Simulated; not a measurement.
# Ga2Ni4Hf2, a composed functional: a self-consistent calculation at fixed positions

Program: an electronic-structure code (development build), plane waves with its own PAW datasets. The cell is disordered. It was generated, and needn't be a real material.

## Input

Lengths are in Å, energies in eV and positions fractional. Keys for the starting density, mixing and convergence are left out.

```yaml
crystal:
  lattice:
    - [4.58948, 0.403354, 0.306643]
    - [-0.734764, 5.081636, -0.830418]
    - [0.704546, -0.470272, 5.145259]
  atoms:
    - { symbol: Ga, position: [0.336655, 0.003187, 0.174651] }
    - { symbol: Ga, position: [0.847265, 0.918092, 0.153256] }
    - { symbol: Ni, position: [0.888105, 0.972989, 0.594725] }
    - { symbol: Ni, position: [0.597636, 0.693817, 0.817797] }
    - { symbol: Ni, position: [0.477523, 0.716559, 0.397225] }
    - { symbol: Ni, position: [0.113545, 0.677249, 0.753279] }
    - { symbol: Hf, position: [0.386283, 0.211718, 0.677906] }
    - { symbol: Hf, position: [0.820244, 0.367462, 0.033812] }
kpoints:
  mp_grid: { grid: [4, 4, 4], shift: [0.0, 0.0, 0.0] }
magnetization:
  spin_polarized: false
scf:
  occupations: { method: fermi_dirac }
  lower_state_search: "off"
hamiltonian:
  pseudopotentials: { kind: paw }
  xc: { exchange: { b88: 0.69, rpbe: 0.31 }, correlation: lyp }
basis:
  ecutwfc: 420
```

## Result

- Free energy: -62446.2303 eV per cell, -7805.7788 eV per atom (its zero depends on the PAW datasets)
- Energy extrapolated to zero smearing: -62446.1185 eV per cell
- Valence electrons: 150
- k-points at the start of the run: 36
- Spin: not polarised

Electrons near each atom are the smooth valence density's integral over a sphere (radii in Å: Ga 1.40, Ni 1.38, Hf 1.40). The spheres may overlap, only waves up to 11 Å⁻¹ are summed, and the values aren't ionic charges.

| Atom | Electrons |
|---|---|
| Ga 1 | 12.62 |
| Ga 2 | 12.90 |
| Ni 3 | 18.07 |
| Ni 4 | 18.19 |
| Ni 5 | 18.02 |
| Ni 6 | 18.07 |
| Hf 7 | 24.21 |
| Hf 8 | 24.20 |

Long-wave Fourier components of the smooth valence density, as the integral over the cell of the density times exp(-iG·r), in electrons:

| h k l | d, Å | Re | Im |
|---|---|---|---|
| 0 1 0 | 5.015 | 11.2 | 15.7 |
| 0 0 1 | 4.945 | 4.10 | 26.2 |
| 1 0 0 | 4.531 | -11.0 | 11.7 |
| 0 1 -1 | 4.086 | -17.5 | -0.34 |
| 1 0 1 | 3.691 | 22.7 | 21.1 |
| 1 -1 0 | 3.389 | 6.55 | -2.03 |
| 1 1 0 | 3.336 | 1.81 | -7.46 |
| 1 -1 1 | 3.314 | -12.3 | -1.44 |
| 0 1 1 | 3.140 | -17.0 | -19.8 |
| 1 0 -1 | 3.074 | 3.24 | 18.0 |
| 1 1 -1 | 2.815 | 24.2 | -13.3 |
| 1 1 1 | 2.719 | -26.5 | -28.0 |
| 0 2 -1 | 2.513 | -20.8 | 44.1 |
| 0 2 0 | 2.507 | -19.1 | -4.12 |

This state isn't known to be the ground state. Spin polarisation was switched off, and a magnetic state may lie much lower.
